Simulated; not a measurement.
# Sb2Te2Zr2, PBE: a self-consistent calculation at fixed positions

Program: an electronic-structure code (development build), plane waves with its own PAW datasets. The cell is a known structure type with other elements put in, then strained and with its atoms displaced. It was generated, and needn't be a real material.

## Input

Lengths are in Å, energies in eV and positions fractional. Keys for the starting density, mixing and convergence are left out.

```yaml
crystal:
  lattice:
    - [4.241976, 0.056917, -0.029493]
    - [0.056917, 4.221951, 0.042048]
    - [-0.061854, 0.088185, 8.738106]
  atoms:
    - { symbol: Sb, position: [0.931552, 0.035858, 0.024435] }
    - { symbol: Sb, position: [0.435465, 0.537864, 0.018876] }
    - { symbol: Te, position: [0.017032, 0.441685, 0.63889] }
    - { symbol: Te, position: [0.549267, 0.007632, 0.382289] }
    - { symbol: Zr, position: [0.950947, 0.441004, 0.312298] }
    - { symbol: Zr, position: [0.484964, 0.008481, 0.767108] }
kpoints:
  mp_grid: { grid: [4, 4, 2], shift: [0.5, 0.5, 0.0] }
magnetization:
  spin_polarized: false
scf:
  occupations: { method: fermi_dirac }
  lower_state_search: "off"
hamiltonian:
  pseudopotentials: { kind: paw }
  xc: pbe
basis:
  ecutwfc: 420
```

## Result

- Free energy: -35299.0737 eV per cell, -5883.1790 eV per atom (its zero depends on the PAW datasets)
- Energy extrapolated to zero smearing: -35299.0186 eV per cell
- Valence electrons: 86
- k-points at the start of the run: 16
- Spin: not polarised

Electrons near each atom are the smooth valence density's integral over a sphere (radii in Å: Sb 1.40, Te 1.40, Zr 1.40). The spheres may overlap, only waves up to 11 Å⁻¹ are summed, and the values aren't ionic charges.

| Atom | Electrons |
|---|---|
| Sb 1 | 13.22 |
| Sb 2 | 13.20 |
| Te 3 | 14.19 |
| Te 4 | 14.26 |
| Zr 5 | 10.02 |
| Zr 6 | 9.91 |

Long-wave Fourier components of the smooth valence density, as its integral over the cell times exp(-iG·r), in electrons:

| h k l | d, Å | Re | Im |
|---|---|---|---|
| 0 0 1 | 8.736 | 4.07 | -1.65 |
| 0 0 2 | 4.368 | 7.02 | 1.64 |
| 1 0 0 | 4.240 | 0.04 | 4.35 |
| 0 1 0 | 4.220 | 1.36 | -8.14 |
| 1 0 -1 | 3.837 | -9.27 | -4.06 |
| 0 1 1 | 3.831 | 2.44 | 1.97 |
| 1 0 1 | 3.793 | 3.29 | -0.93 |
| 0 1 -1 | 3.770 | 1.34 | 6.33 |
| 0 1 2 | 3.066 | -1.00 | 17.8 |
| 1 0 -2 | 3.065 | 3.90 | 16.1 |
| 1 1 0 | 3.033 | -10.9 | 0.17 |
| 1 0 2 | 3.021 | -5.78 | -16.3 |
| 0 1 -2 | 3.005 | 1.84 | -12.3 |
| 1 -1 0 | 2.951 | -14.6 | 16.7 |

This state isn't known to be the ground state.
